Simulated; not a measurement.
# ScSi2, r2SCAN: a self-consistent calculation at fixed positions

Program: an electronic-structure code (development build), plane waves with its own PAW datasets. The cell is a known structure type with other elements put in, at an estimated volume. It was generated, and needn't be a real material.

## Input

Lengths are in Å, energies in eV and positions fractional. Keys for the starting density, mixing and convergence are left out.

```yaml
crystal:
  lattice:
    - [3.631474, 0.0, 0.0]
    - [-1.815737, 3.144949, 0.0]
    - [0.0, 0.0, 4.024691]
  atoms:
    - { symbol: Sc, position: [0.0, 0.0, 0.0] }
    - { symbol: Si, position: [0.3333, 0.6667, 0.5] }
    - { symbol: Si, position: [0.6666, 0.3333, 0.5] }
kpoints:
  mp_grid: { grid: [6, 6, 5], shift: [0.0, 0.0, 0.0] }
magnetization:
  spin_polarized: false
scf:
  occupations: { method: fermi_dirac, width: 0.0382 }
  lower_state_search: "off"
hamiltonian:
  pseudopotentials: { kind: paw }
  xc: r2scan
basis:
  ecutwfc: 500
```

## Result

- Free energy: -3418.9163 eV per cell, -1139.6388 eV per atom (its zero depends on the PAW datasets)
- Energy extrapolated to zero smearing: -3418.9124 eV per cell
- Valence electrons: 19
- k-points at the start of the run: 39
- Spin: not polarised

Electrons near each atom are the smooth valence density's integral over a sphere (radii in Å: Sc 1.40, Si 1.40). The spheres may overlap, only waves up to 11 Å⁻¹ are summed, and the values aren't ionic charges.

| Atom | Electrons |
|---|---|
| Sc 1 | 9.62 |
| Si 2 | 4.31 |
| Si 3 | 4.31 |

Long-wave Fourier components of the smooth valence density, as its integral over the cell times exp(-iG·r), in electrons:

| h k l | d, Å | Re | Im |
|---|---|---|---|
| 0 0 1 | 4.025 | 3.74 | 0.00 |
| 0 1 0 | 3.145 | 5.28 | 0.00 |
| 1 0 0 | 3.145 | 5.28 | 0.00 |
| 1 -1 0 | 3.145 | 5.28 | 0.00 |
| 0 1 1 | 2.478 | 5.80 | 0.00 |
| 0 1 -1 | 2.478 | 5.80 | 0.00 |
| 1 0 1 | 2.478 | 5.80 | 0.00 |
| 1 0 -1 | 2.478 | 5.80 | 0.00 |
| 1 -1 1 | 2.478 | 5.80 | 0.00 |
| 1 -1 -1 | 2.478 | 5.80 | 0.00 |
| 0 0 2 | 2.012 | 4.22 | 0.00 |
| 1 1 0 | 1.816 | 3.25 | 0.00 |
| 1 -2 0 | 1.816 | 3.25 | 0.00 |
| 2 -1 0 | 1.816 | 3.25 | 0.00 |

This state isn't known to be the ground state.
